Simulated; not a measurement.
# Mg2V2O6, r2SCAN +U: a self-consistent calculation at fixed positions

Program: an electronic-structure code (development build), plane waves with its own PAW datasets. The cell matches entry 9009749 of the Crystallography Open Database, at 0.993 times its volume per atom.

## Input

Lengths are in Å, energies in eV and positions fractional. Keys for the starting density, mixing and convergence are left out.

```yaml
crystal:
  lattice:
    - [2.6150912, 5.00174223, 0.0]
    - [2.6150912, -5.00174223, 0.0]
    - [0.0, 0.0, -5.27706749]
  atoms:
    - { symbol: Mg, position: [0.4267, 0.5733, 0.0] }
    - { symbol: Mg, position: [0.5733, 0.4267, 0.5] }
    - { symbol: V, position: [0.0686, 0.9314, 0.989], spin: -2.0 }
    - { symbol: V, position: [0.9314, 0.0686, 0.489], spin: -2.0 }
    - { symbol: O, position: [0.2333, 0.2433, 0.736] }
    - { symbol: O, position: [0.7667, 0.7567, 0.236] }
    - { symbol: O, position: [0.7567, 0.7667, 0.736] }
    - { symbol: O, position: [0.2433, 0.2333, 0.236] }
    - { symbol: O, position: [0.233, 0.767, 0.975] }
    - { symbol: O, position: [0.767, 0.233, 0.475] }
kpoints:
  mp_grid: { grid: [4, 4, 4], shift: [0.0, 0.0, 0.5] }
magnetization:
  spin_polarized: true
scf:
  occupations: { method: cold, width: 0.021 }
hamiltonian:
  pseudopotentials: { kind: paw }
  xc: r2scan
  hubbard:
    projectors: all-electron-ortho-atomic
    sites: [{ species: V, l: d, u: 4.31, j: 0.85 }]
basis:
  ecutwfc: 500
```

## Result

- Free energy: -13105.4512 eV per cell, -1310.5451 eV per atom (its zero depends on the PAW datasets)
- Valence electrons: 82
- Spin: collinear
- Total spin moment of the cell: about -2.0 μB

Electrons near each atom are the smooth valence density's integral over a sphere (radii in Å: Mg 1.40, V 1.40, O 0.95). The spheres may overlap, only waves up to 11 Å⁻¹ are summed, and the values aren't ionic charges. The spin moments are the program's own, from other spheres that don't overlap.

| Atom | Electrons | Spin moment, μB |
|---|---|---|
| Mg 1 | 9.77 | 0.00 |
| Mg 2 | 9.77 | 0.00 |
| V 3 | 13.74 | -0.71 |
| V 4 | 13.74 | -0.71 |
| O 5 | 5.84 | -0.01 |
| O 6 | 5.84 | -0.01 |
| O 7 | 5.84 | -0.01 |
| O 8 | 5.84 | -0.01 |
| O 9 | 5.80 | 0.07 |
| O 10 | 5.80 | 0.07 |

Long-wave Fourier components of the smooth valence density, as the integral over the cell of the density times exp(-iG·r), in electrons:

| h k l | d, Å | Re | Im |
|---|---|---|---|
| 1 -1 0 | 5.002 | 35.2 | 0.00 |
| 0 1 0 | 4.635 | 6.57 | 0.00 |
| 1 0 0 | 4.635 | 6.57 | 0.00 |
| 1 -1 1 | 3.630 | 0.00 | -3.97 |
| 1 -1 -1 | 3.630 | 0.00 | -3.97 |
| 0 1 1 | 3.482 | -2.03 | 23.9 |
| 0 1 -1 | 3.482 | 2.03 | 23.9 |
| 1 0 1 | 3.482 | 2.03 | -23.9 |
| 1 0 -1 | 3.482 | -2.03 | -23.9 |
| 1 -2 0 | 2.812 | 0.11 | 0.00 |
| 2 -1 0 | 2.812 | 0.11 | 0.00 |
| 0 0 2 | 2.639 | 19.3 | 1.61 |
| 1 1 0 | 2.615 | 19.7 | 0.00 |
| 2 -2 0 | 2.501 | 17.5 | 0.00 |

This state isn't known to be the ground state.
